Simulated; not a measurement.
# Zr4Mo8, r2SCAN: a self-consistent calculation at fixed positions

Program: an electronic-structure code (development build), plane waves with its own PAW datasets. The cell is strained, with displaced atoms. It was generated, and needn't be a real material.

## Input

Lengths are in Å, energies in eV and positions fractional. Keys for the starting density, mixing and convergence are left out.

```yaml
crystal:
  lattice:
    - [-3.778525, -0.004641, 3.74528]
    - [3.765647, -0.008225, 3.732403]
    - [-0.003584, 7.534307, -0.012866]
  atoms:
    - { symbol: Zr, position: [0.00664, 0.004298, 0.001827] }
    - { symbol: Zr, position: [0.52078, 0.513158, 0.512351] }
    - { symbol: Zr, position: [0.011375, 0.522391, 0.246252] }
    - { symbol: Zr, position: [0.504003, 0.991302, 0.733621] }
    - { symbol: Mo, position: [0.001326, 0.258306, 0.642032] }
    - { symbol: Mo, position: [0.49525, 0.762203, 0.122781] }
    - { symbol: Mo, position: [0.238266, 0.496132, 0.874127] }
    - { symbol: Mo, position: [0.767052, 0.002873, 0.378557] }
    - { symbol: Mo, position: [0.269423, 0.983197, 0.386222] }
    - { symbol: Mo, position: [0.761035, 0.466773, 0.874188] }
    - { symbol: Mo, position: [0.987866, 0.755103, 0.636319] }
    - { symbol: Mo, position: [0.478953, 0.250794, 0.132705] }
kpoints:
  mp_grid: { grid: [4, 4, 3], shift: [0.0, 0.5, 0.5] }
magnetization:
  spin_polarized: false
scf:
  occupations: { method: fermi_dirac }
  lower_state_search: "off"
hamiltonian:
  pseudopotentials: { kind: paw }
  xc: r2scan
basis:
  ecutwfc: 500
```

## Result

- Free energy: -56521.1763 eV per cell, -4710.0980 eV per atom (its zero depends on the PAW datasets)
- Energy extrapolated to zero smearing: -56521.0589 eV per cell
- Valence electrons: 160
- k-points at the start of the run: 24
- Spin: not polarised

Electrons near each atom are the smooth valence density's integral over a sphere (radii in Å: Zr 1.40, Mo 1.40). The spheres may overlap, only waves up to 11 Å⁻¹ are summed, and the values aren't ionic charges.

| Atom | Electrons |
|---|---|
| Zr 1 | 10.05 |
| Zr 2 | 10.04 |
| Zr 3 | 10.00 |
| Zr 4 | 10.07 |
| Mo 5 | 13.08 |
| Mo 6 | 12.88 |
| Mo 7 | 13.03 |
| Mo 8 | 12.90 |
| Mo 9 | 12.95 |
| Mo 10 | 13.03 |
| Mo 11 | 13.00 |
| Mo 12 | 12.89 |

Long-wave Fourier components of the smooth valence density, as the integral over the cell of the density times exp(-iG·r), in electrons:

| h k l | d, Å | Re | Im |
|---|---|---|---|
| 0 0 1 | 7.534 | -0.36 | 2.82 |
| 1 0 0 | 5.320 | 1.59 | -0.66 |
| 0 1 0 | 5.302 | 0.89 | 0.68 |
| 1 0 -1 | 4.349 | -6.56 | -17.3 |
| 0 1 -1 | 4.342 | -16.3 | 10.3 |
| 1 0 1 | 4.342 | -11.1 | 11.8 |
| 0 1 1 | 4.330 | -10.8 | -16.6 |
| 1 -1 0 | 3.772 | -3.47 | 0.25 |
| 0 0 2 | 3.767 | -2.39 | -2.91 |
| 1 1 0 | 3.739 | -1.24 | -0.82 |
| 1 -1 1 | 3.374 | -2.11 | 0.53 |
| 1 -1 -1 | 3.372 | 0.62 | 1.74 |
| 1 1 -1 | 3.354 | -2.65 | 0.38 |
| 1 1 1 | 3.345 | 2.27 | 1.00 |

This state isn't known to be the ground state.
